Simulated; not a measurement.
# HgSnNi2S4, a composed functional: a self-consistent calculation at fixed positions

Program: an electronic-structure code (development build), plane waves with its own PAW datasets. The cell is a known structure type with other elements put in, then strained and with its atoms displaced. It was generated, and needn't be a real material.

## Input

Lengths are in Å, energies in eV and positions fractional. Keys for the starting density, mixing and convergence are left out.

```yaml
crystal:
  lattice:
    - [0.141395, 5.432006, 0.076064]
    - [5.642984, 0.141395, -0.009622]
    - [2.901553, 2.712678, -5.147659]
  atoms:
    - { symbol: Hg, position: [0.988934, 0.997203, 0.017989] }
    - { symbol: Sn, position: [0.517293, 0.502371, 0.993374] }
    - { symbol: Ni, position: [0.240176, 0.760551, 0.494394] }
    - { symbol: Ni, position: [0.752722, 0.24972, 0.495008] }
    - { symbol: S, position: [0.611022, 0.618385, 0.267138] }
    - { symbol: S, position: [0.3939, 0.87785, 0.722589] }
    - { symbol: S, position: [0.12359, 0.110285, 0.265739] }
    - { symbol: S, position: [0.868094, 0.418827, 0.713568] }
kpoints:
  mp_grid: { grid: [4, 4, 4], shift: [0.5, 0.5, 0.0] }
magnetization:
  spin_polarized: false
scf:
  occupations: { method: fermi_dirac }
  lower_state_search: "off"
hamiltonian:
  pseudopotentials: { kind: paw }
  xc: { exchange: { slater: 0.45, rpw86: 0.55 }, correlation: lda }
basis:
  ecutwfc: 420
```

## Result

- Free energy: -35098.5465 eV per cell, -4387.3183 eV per atom (its zero depends on the PAW datasets)
- Energy extrapolated to zero smearing: -35098.4367 eV per cell
- Valence electrons: 94
- k-points at the start of the run: 32
- Spin: not polarised

Electrons near each atom are the smooth valence density's integral over a sphere (radii in Å: Hg 1.40, Sn 1.40, Ni 1.38, S 1.32). The spheres may overlap, only waves up to 11 Å⁻¹ are summed, and the values aren't ionic charges.

| Atom | Electrons |
|---|---|
| Hg 1 | 18.77 |
| Sn 2 | 12.60 |
| Ni 3 | 17.87 |
| Ni 4 | 17.69 |
| S 5 | 5.52 |
| S 6 | 5.50 |
| S 7 | 5.61 |
| S 8 | 5.58 |

Long-wave Fourier components of the smooth valence density, as its integral over the cell times exp(-iG·r), in electrons:

| h k l | d, Å | Re | Im |
|---|---|---|---|
| 0 0 1 | 5.179 | -7.30 | -2.62 |
| 0 1 1 | 4.961 | 3.99 | -2.72 |
| 0 1 0 | 4.942 | 6.07 | 1.51 |
| 1 0 0 | 4.863 | 6.05 | 2.61 |
| 1 0 1 | 4.751 | 3.40 | -0.62 |
| 1 1 1 | 4.013 | -5.50 | -1.88 |
| 1 -1 0 | 3.813 | -5.52 | -2.69 |
| 1 1 0 | 3.200 | 49.2 | -11.8 |
| 1 1 2 | 3.145 | 48.4 | 10.7 |
| 1 -1 -1 | 3.105 | 48.5 | 12.6 |
| 1 -1 1 | 3.037 | 48.9 | -9.07 |
| 1 0 -1 | 2.951 | 3.63 | 3.45 |
| 0 1 2 | 2.950 | 5.14 | -3.36 |
| 0 1 -1 | 2.938 | 3.87 | 2.52 |

This state isn't known to be the ground state.
